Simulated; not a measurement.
# Bi2IO4Lu, revPBE0: a self-consistent calculation at fixed positions

Program: an electronic-structure code (development build), plane waves with its own PAW datasets. The cell is strained, with displaced atoms. It was generated, and needn't be a real material.

## Input

Lengths are in Å, energies in eV and positions fractional. Keys for the starting density, mixing and convergence are left out.

```yaml
crystal:
  lattice:
    - [3.883727, 0.085272, 0.013137]
    - [0.085272, 3.875274, 0.009236]
    - [0.032388, 0.02277, 10.111646]
  atoms:
    - { symbol: Bi, position: [0.483815, 0.493877, 0.744014] }
    - { symbol: Bi, position: [0.540889, 0.427636, 0.267132] }
    - { symbol: I, position: [0.011302, 0.015191, 0.503585] }
    - { symbol: O, position: [0.558165, 0.95745, 0.841286] }
    - { symbol: O, position: [0.996899, 0.477584, 0.847597] }
    - { symbol: O, position: [0.468286, 0.975018, 0.135866] }
    - { symbol: O, position: [0.991365, 0.533517, 0.127104] }
    - { symbol: Lu, position: [0.975278, 0.992829, 0.000987] }
kpoints:
  mp_grid: { grid: [3, 3, 1], shift: [0, 0, 0] }
magnetization:
  spin_polarized: false
scf:
  occupations: { method: fermi_dirac, width: 0.0421 }
hamiltonian:
  pseudopotentials: { kind: paw }
  xc: revpbe0
basis:
  ecutwfc: 420
```

## Result

The hybrid ran on the mesh above. Its free energy and density were then corrected to a 5×5×2 mesh, by adding the change that a revPBE run showed between the two meshes.

- Free energy: -49345.6070 eV per cell, -6168.2009 eV per atom (its zero depends on the PAW datasets)
- Valence electrons: 96
- k-points at the start of the run: 5
- Spin: not polarised

Electrons near each atom are the smooth valence density's integral over a sphere (radii in Å: Bi 1.40, I 1.40, O 0.95, Lu 1.40). The spheres may overlap, only waves up to 11 Å⁻¹ are summed, and the values aren't ionic charges.

| Atom | Electrons |
|---|---|
| Bi 1 | 12.80 |
| Bi 2 | 12.53 |
| I 3 | 15.14 |
| O 4 | 5.75 |
| O 5 | 5.73 |
| O 6 | 5.67 |
| O 7 | 5.68 |
| Lu 8 | 22.80 |

Long-wave Fourier components of the smooth valence density, as its integral over the cell times exp(-iG·r), in electrons:

| h k l | d, Å | Re | Im |
|---|---|---|---|
| 0 0 1 | 10.111 | 20.3 | 1.43 |
| 0 0 2 | 5.056 | 7.58 | -0.13 |
| 1 0 0 | 3.881 | 12.8 | 4.82 |
| 0 1 0 | 3.872 | 13.0 | -2.41 |
| 1 0 1 | 3.631 | 10.2 | 4.21 |
| 0 1 1 | 3.622 | 5.39 | 2.94 |
| 1 0 -1 | 3.615 | 7.93 | 4.01 |
| 0 1 -1 | 3.611 | 10.9 | 5.07 |
| 0 0 3 | 3.370 | -6.29 | -4.06 |
| 1 0 2 | 3.088 | 41.2 | -1.15 |
| 0 1 2 | 3.081 | 43.9 | 1.36 |
| 1 0 -2 | 3.069 | 46.5 | 1.58 |
| 0 1 -2 | 3.068 | 40.0 | 4.87 |
| 1 1 0 | 2.803 | 22.8 | 3.07 |

This state isn't known to be the ground state.
